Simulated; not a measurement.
# Ba4Mg7, a composed functional: a self-consistent calculation at fixed positions

Program: an electronic-structure code (development build), plane waves with its own PAW datasets. The cell is a crystal's, with a point defect. It was generated, and needn't be a real material.

## Input

Lengths are in Å, energies in eV and positions fractional. Keys for the starting density, mixing and convergence are left out.

```yaml
crystal:
  lattice:
    - [3.20448, 5.591696, 0.001568]
    - [-3.187418, 5.581845, -0.007596]
    - [0.014567, -0.005533, 10.143441]
  atoms:
    - { symbol: Ba, position: [0.373441, 0.335711, 0.040828] }
    - { symbol: Ba, position: [0.705271, 0.651953, 0.515009] }
    - { symbol: Ba, position: [0.368342, 0.342087, 0.4686] }
    - { symbol: Ba, position: [0.671057, 0.645347, 0.951219] }
    - { symbol: Mg, position: [0.987912, 0.980277, 0.002874] }
    - { symbol: Mg, position: [0.850379, 0.856755, 0.241468] }
    - { symbol: Mg, position: [0.133931, 0.692214, 0.744719] }
    - { symbol: Mg, position: [0.340706, 0.796669, 0.252554] }
    - { symbol: Mg, position: [0.192406, 0.136433, 0.788302] }
    - { symbol: Mg, position: [0.832034, 0.323181, 0.232305] }
    - { symbol: Mg, position: [0.646591, 0.186425, 0.713103] }
kpoints:
  mp_grid: { grid: [3, 3, 2], shift: [0.5, 0.0, 0.5] }
magnetization:
  spin_polarized: false
scf:
  occupations: { method: fermi_dirac }
  lower_state_search: "off"
hamiltonian:
  pseudopotentials: { kind: paw }
  xc: { exchange: b88, correlation: lyp }
basis:
  ecutwfc: 420
```

## Result

- Free energy: -37359.2492 eV per cell, -3396.2954 eV per atom (its zero depends on the PAW datasets)
- Energy extrapolated to zero smearing: -37359.0900 eV per cell
- Valence electrons: 110
- k-points at the start of the run: 9
- Spin: not polarised

Electrons near each atom are the smooth valence density's integral over a sphere (radii in Å: Ba 1.40, Mg 1.40). The spheres may overlap, only waves up to 11 Å⁻¹ are summed, and the values aren't ionic charges.

| Atom | Electrons |
|---|---|
| Ba 1 | 7.44 |
| Ba 2 | 7.42 |
| Ba 3 | 7.44 |
| Ba 4 | 7.43 |
| Mg 5 | 8.99 |
| Mg 6 | 8.93 |
| Mg 7 | 8.90 |
| Mg 8 | 8.92 |
| Mg 9 | 8.90 |
| Mg 10 | 8.94 |
| Mg 11 | 8.94 |

Long-wave Fourier components of the smooth valence density, as its integral over the cell times exp(-iG·r), in electrons:

| h k l | d, Å | Re | Im |
|---|---|---|---|
| 0 0 1 | 10.143 | 10.3 | -1.13 |
| 1 1 0 | 5.587 | 10.7 | 5.71 |
| 1 0 0 | 5.556 | 2.44 | 2.97 |
| 0 1 0 | 5.541 | 3.33 | 1.40 |
| 0 0 2 | 5.072 | -17.5 | -1.48 |
| 1 1 -1 | 4.896 | 15.8 | 1.53 |
| 1 1 1 | 4.891 | 0.27 | -7.51 |
| 1 0 1 | 4.877 | 20.1 | -2.13 |
| 0 1 -1 | 4.869 | 0.32 | -1.46 |
| 1 0 -1 | 4.869 | -0.46 | -1.57 |
| 0 1 1 | 4.856 | 17.9 | 1.47 |
| 1 1 -2 | 3.757 | -18.6 | 5.48 |
| 1 1 2 | 3.753 | -1.20 | -4.54 |
| 1 0 2 | 3.749 | -2.29 | 3.37 |

This state isn't known to be the ground state.
